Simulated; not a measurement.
# Co2Na2F6, a composed functional: a self-consistent calculation at fixed positions

Program: an electronic-structure code (development build), plane waves with its own PAW datasets. The cell is a known structure type with other elements put in, at an estimated volume. It was generated, and needn't be a real material.

## Input

Lengths are in Å, energies in eV and positions fractional. Keys for the starting density, mixing and convergence are left out.

```yaml
crystal:
  lattice:
    - [3.01869639, 0.0, 0.0]
    - [1.50934819, -5.00894034, 0.0]
    - [0.0, 0.0, -7.36767742]
  atoms:
    - { symbol: Co, position: [0.0, 0.0, 0.0] }
    - { symbol: Co, position: [0.0, 0.0, 0.5] }
    - { symbol: Na, position: [0.254, 0.492, 0.75] }
    - { symbol: Na, position: [0.746, 0.508, 0.25] }
    - { symbol: F, position: [0.9276, 0.1448, 0.75] }
    - { symbol: F, position: [0.0724, 0.8552, 0.25] }
    - { symbol: F, position: [0.6273, 0.7454, 0.9424] }
    - { symbol: F, position: [0.3727, 0.2546, 0.4424] }
    - { symbol: F, position: [0.3727, 0.2546, 0.0576] }
    - { symbol: F, position: [0.6273, 0.7454, 0.5576] }
kpoints:
  mp_grid: { grid: [6, 4, 3], shift: [0.5, 0.5, 0.5] }
magnetization:
  spin_polarized: false
scf:
  occupations: { method: fermi_dirac }
  lower_state_search: "off"
hamiltonian:
  pseudopotentials: { kind: paw }
  xc:
    exchange: { pbe: { weight: 1.0, kappa: 1.043, mu: 0.2107 } }
    correlation: { pbe: { weight: 1.0, beta: 0.0345 } }
basis:
  ecutwfc: 420
```

## Result

- Free energy: -18115.0739 eV per cell, -1811.5074 eV per atom (its zero depends on the PAW datasets)
- Energy extrapolated to zero smearing: -18114.9076 eV per cell
- Valence electrons: 94
- k-points at the start of the run: 24
- Spin: not polarised

Electrons near each atom are the smooth valence density's integral over a sphere (radii in Å: Co 1.39, Na 1.40, F 0.96). The spheres may overlap, only waves up to 11 Å⁻¹ are summed, and the values aren't ionic charges.

| Atom | Electrons |
|---|---|
| Co 1 | 16.86 |
| Co 2 | 16.86 |
| Na 3 | 8.34 |
| Na 4 | 8.34 |
| F 5 | 6.73 |
| F 6 | 6.73 |
| F 7 | 6.72 |
| F 8 | 6.72 |
| F 9 | 6.72 |
| F 10 | 6.72 |

Long-wave Fourier components of the smooth valence density, as its integral over the cell times exp(-iG·r), in electrons:

| h k l | d, Å | Re | Im |
|---|---|---|---|
| 0 1 0 | 5.009 | 21.4 | 0.00 |
| 0 1 1 | 4.142 | 1.78 | 0.00 |
| 0 1 -1 | 4.142 | -1.78 | 0.00 |
| 0 0 2 | 3.684 | 18.8 | 0.00 |
| 0 1 2 | 2.968 | 30.9 | 0.00 |
| 0 1 -2 | 2.968 | 30.9 | 0.00 |
| 1 0 0 | 2.890 | 18.9 | 0.00 |
| 1 1 0 | 2.890 | 18.9 | 0.00 |
| 1 0 1 | 2.691 | 2.96 | 0.00 |
| 1 0 -1 | 2.691 | -2.96 | 0.00 |
| 1 1 1 | 2.691 | -2.96 | 0.00 |
| 1 1 -1 | 2.691 | 2.96 | 0.00 |
| 0 2 0 | 2.505 | 12.9 | 0.00 |
| 0 2 1 | 2.371 | 8.24 | 0.00 |

This state isn't known to be the ground state.
